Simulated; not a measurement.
# BiCl4, a composed functional: a self-consistent calculation at fixed positions

Program: an electronic-structure code (development build), plane waves with its own PAW datasets. The system is an isolated atom, molecule or cluster in a periodic box.

## Input

Lengths are in Å, energies in eV and positions fractional. Keys for the starting density, mixing and convergence are left out.

```yaml
crystal:
  lattice:
    - [11.937864, 0.0, 0.0]
    - [0.0, 9.943707, 0.0]
    - [0.0, 0.0, 13.048376]
  atoms:
    - { symbol: Bi, position: [0.497788435, 0.506269839, 0.49823274], spin: 0.2 }
    - { symbol: Cl, position: [0.327392966, 0.385427892, 0.540157445], spin: 0.2 }
    - { symbol: Cl, position: [0.454340839, 0.489055138, 0.311729387], spin: 0.2 }
    - { symbol: Cl, position: [0.672607034, 0.614572108, 0.456806644], spin: 0.2 }
    - { symbol: Cl, position: [0.543010745, 0.510313184, 0.688270613], spin: 0.2 }
kpoints:
  mp_grid: { grid: [1, 1, 1], shift: [0.0, 0.0, 0.0] }
magnetization:
  spin_polarized: true
scf:
  occupations: { method: fermi_dirac, width: 0.0792 }
hamiltonian:
  pseudopotentials: { kind: paw }
  xc:
    exchange: { pbe: { weight: 1.0, kappa: 0.983, mu: 0.2353 } }
    correlation: lyp
basis:
  ecutwfc: 420
```

## Result

- Free energy: -16758.7320 eV per cell, -3351.7464 eV per atom (its zero depends on the PAW datasets)
- Energy extrapolated to zero smearing: -16758.6997 eV per cell
- Valence electrons: 43
- k-points at the start of the run: 1
- Spin: collinear
- Total spin moment of the cell: about 0.7 μB

Electrons near each atom are the smooth valence density's integral over a sphere (radii in Å: Bi 1.40, Cl 1.28). The spheres may overlap, only waves up to 11 Å⁻¹ are summed, and the values aren't ionic charges. The spin moments are the program's own, from other spheres that don't overlap.

| Atom | Electrons | Spin moment, μB |
|---|---|---|
| Bi 1 | 12.72 | 0.07 |
| Cl 2 | 6.15 | 0.12 |
| Cl 3 | 6.12 | 0.12 |
| Cl 4 | 6.15 | 0.12 |
| Cl 5 | 6.10 | 0.13 |

Long-wave Fourier components of the smooth valence density, as its integral over the cell times exp(-iG·r), in electrons:

| h k l | d, Å | Re | Im |
|---|---|---|---|
| 0 0 1 | 13.048 | -32.3 | -0.27 |
| 1 0 0 | 11.938 | -33.2 | -0.30 |
| 0 1 0 | 9.944 | -36.9 | 0.50 |
| 1 0 1 | 8.808 | 23.5 | 0.42 |
| 1 0 -1 | 8.808 | 24.2 | 0.09 |
| 0 1 1 | 7.909 | 28.5 | -0.25 |
| 0 1 -1 | 7.909 | 25.8 | -0.69 |
| 1 1 0 | 7.640 | 21.9 | -0.20 |
| 1 -1 0 | 7.640 | 37.3 | 0.77 |
| 1 1 1 | 6.593 | -13.3 | 0.17 |
| 1 1 -1 | 6.593 | -14.7 | 0.30 |
| 1 -1 1 | 6.593 | -26.8 | -0.92 |
| 1 -1 -1 | 6.593 | -29.3 | -0.48 |
| 0 0 2 | 6.524 | 14.0 | 0.47 |

This state isn't known to be the ground state.
